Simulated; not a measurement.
# Li2Cr2F4, r2SCAN: a self-consistent calculation at fixed positions

Program: an electronic-structure code (development build), plane waves with its own PAW datasets. The cell is a known structure type with other elements put in, at an estimated volume. It was generated, and needn't be a real material.

## Input

Lengths are in Å, energies in eV and positions fractional. Keys for the starting density, mixing and convergence are left out.

```yaml
crystal:
  lattice:
    - [1.59443, -5.6856651, 0.0]
    - [0.0, 1.53319334, -2.52320384]
    - [4.67012863, 2.84283255, 0.0]
  atoms:
    - { symbol: Li, position: [0.0, 0.0, 0.0] }
    - { symbol: Li, position: [0.5, 0.0, 0.0] }
    - { symbol: Cr, position: [0.25, 0.5, 0.5] }
    - { symbol: Cr, position: [0.75, 0.5, 0.5] }
    - { symbol: F, position: [0.111, 0.778, 0.666] }
    - { symbol: F, position: [0.611, 0.778, 0.666] }
    - { symbol: F, position: [0.389, 0.222, 0.334] }
    - { symbol: F, position: [0.889, 0.222, 0.334] }
kpoints:
  mp_grid: { grid: [4, 7, 4], shift: [0.0, 0.0, 0.0] }
magnetization:
  spin_polarized: true
scf:
  occupations: { method: fermi_dirac }
hamiltonian:
  pseudopotentials: { kind: paw }
  xc: r2scan
basis:
  ecutwfc: 500
```

## Result

- Free energy: -10412.2346 eV per cell, -1301.5293 eV per atom (its zero depends on the PAW datasets)
- Energy extrapolated to zero smearing: -10412.1539 eV per cell
- Valence electrons: 62
- k-points at the start of the run: 58 (the crystal's symmetry wasn't imposed)
- Spin: collinear
- Total spin moment of the cell: about 0.0 μB

Electrons near each atom are the smooth valence density's integral over a sphere (radii in Å: Li 1.40, Cr 1.40, F 0.96). The spheres may overlap, only waves up to 11 Å⁻¹ are summed, and the values aren't ionic charges. The spin moments are the program's own, from other spheres that don't overlap.

| Atom | Electrons | Spin moment, μB |
|---|---|---|
| Li 1 | 2.67 | 0.00 |
| Li 2 | 2.67 | 0.00 |
| Cr 3 | 14.74 | -3.00 |
| Cr 4 | 14.74 | 3.00 |
| F 5 | 6.91 | -0.02 |
| F 6 | 6.91 | 0.02 |
| F 7 | 6.91 | -0.02 |
| F 8 | 6.91 | 0.02 |

Long-wave Fourier components of the smooth valence density, as its integral over the cell times exp(-iG·r), in electrons:

| h k l | d, Å | Re | Im |
|---|---|---|---|
| 0 0 1 | 5.195 | -32.0 | 0.00 |
| 0 0 2 | 2.597 | 10.8 | 0.00 |
| 2 0 0 | 2.523 | -10.2 | 0.00 |
| 0 1 0 | 2.523 | -10.2 | 0.00 |
| 2 -1 -1 | 2.523 | -10.2 | 0.00 |
| 0 1 1 | 2.429 | 1.64 | 0.00 |
| 2 0 -1 | 2.429 | 1.62 | 0.00 |
| 2 -1 0 | 2.429 | 1.64 | 0.00 |
| 2 0 1 | 2.138 | 30.8 | 0.00 |
| 0 1 -1 | 2.138 | 30.7 | 0.00 |
| 2 -1 -2 | 2.138 | 30.7 | 0.00 |
| 0 1 2 | 1.977 | 1.78 | 0.00 |
| 2 -1 1 | 1.977 | 1.78 | 0.00 |
| 2 0 -2 | 1.977 | 1.79 | 0.00 |

This state isn't known to be the ground state.
